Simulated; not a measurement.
# Y2Sb2K2S8, a composed functional: a self-consistent calculation at fixed positions

Program: an electronic-structure code (development build), plane waves with its own PAW datasets. The cell is a known structure type with other elements put in, at an estimated volume. It was generated, and needn't be a real material.

## Input

Lengths are in Å, energies in eV and positions fractional. Keys for the starting density, mixing and convergence are left out.

```yaml
crystal:
  lattice:
    - [6.570565, 0.0, 0.0]
    - [0.0, 6.788289, 0.0]
    - [-2.730505, 0.0, 8.368822]
  atoms:
    - { symbol: "Y", position: [0.23042, 0.48217, 0.55148] }
    - { symbol: "Y", position: [0.76958, 0.98217, 0.44852] }
    - { symbol: Sb, position: [0.77893, 0.51702, 0.67611] }
    - { symbol: Sb, position: [0.22107, 0.01702, 0.32389] }
    - { symbol: K, position: [0.26569, 0.5009, 0.06317] }
    - { symbol: K, position: [0.73431, 0.0009, 0.93683] }
    - { symbol: S, position: [0.5771, 0.5186, 0.83662] }
    - { symbol: S, position: [0.4229, 0.0186, 0.16338] }
    - { symbol: S, position: [0.0282, 0.75584, 0.7201] }
    - { symbol: S, position: [0.9718, 0.25584, 0.2799] }
    - { symbol: S, position: [0.9861, 0.24658, 0.70269] }
    - { symbol: S, position: [0.0139, 0.74658, 0.29731] }
    - { symbol: S, position: [0.56673, 0.5804, 0.42636] }
    - { symbol: S, position: [0.43327, 0.0804, 0.57364] }
kpoints:
  mp_grid: { grid: [3, 3, 2], shift: [0.0, 0.5, 0.0] }
magnetization:
  spin_polarized: false
scf:
  occupations: { method: fermi_dirac }
  lower_state_search: "off"
hamiltonian:
  pseudopotentials: { kind: paw }
  xc: { exchange: rpw86, correlation: vwn5 }
basis:
  ecutwfc: 420
```

## Result

- Free energy: -31680.0543 eV per cell, -2262.8610 eV per atom (its zero depends on the PAW datasets)
- Energy extrapolated to zero smearing: -31679.9664 eV per cell
- Valence electrons: 118
- k-points at the start of the run: 8
- Spin: not polarised

Electrons near each atom are the smooth valence density's integral over a sphere (radii in Å: Y 1.40, Sb 1.40, K 1.40, S 1.32). The spheres may overlap, only waves up to 11 Å⁻¹ are summed, and the values aren't ionic charges.

| Atom | Electrons |
|---|---|
| Y 1 | 8.79 |
| Y 2 | 8.79 |
| Sb 3 | 13.74 |
| Sb 4 | 13.74 |
| K 5 | 7.81 |
| K 6 | 7.81 |
| S 7 | 5.53 |
| S 8 | 5.53 |
| S 9 | 5.53 |
| S 10 | 5.53 |
| S 11 | 5.54 |
| S 12 | 5.54 |
| S 13 | 5.54 |
| S 14 | 5.54 |

Long-wave Fourier components of the smooth valence density, as its integral over the cell times exp(-iG·r), in electrons:

| h k l | d, Å | Re | Im |
|---|---|---|---|
| 0 0 1 | 8.369 | -24.9 | 0.00 |
| 1 0 0 | 6.247 | 7.09 | 0.00 |
| 1 0 -1 | 5.972 | 17.1 | 0.00 |
| 0 1 1 | 5.272 | -0.86 | -25.0 |
| 0 1 -1 | 5.272 | 0.86 | 25.0 |
| 1 1 0 | 4.597 | -3.89 | -1.47 |
| 1 -1 0 | 4.597 | 3.89 | -1.47 |
| 1 1 -1 | 4.484 | 4.82 | 9.60 |
| 1 -1 -1 | 4.484 | -4.82 | 9.60 |
| 1 0 1 | 4.395 | -26.9 | 0.00 |
| 0 0 2 | 4.184 | -6.13 | 0.00 |
| 1 0 -2 | 4.117 | -10.7 | 0.00 |
| 1 1 1 | 3.689 | 1.90 | 7.35 |
| 1 -1 1 | 3.689 | -1.90 | 7.35 |

This state isn't known to be the ground state.
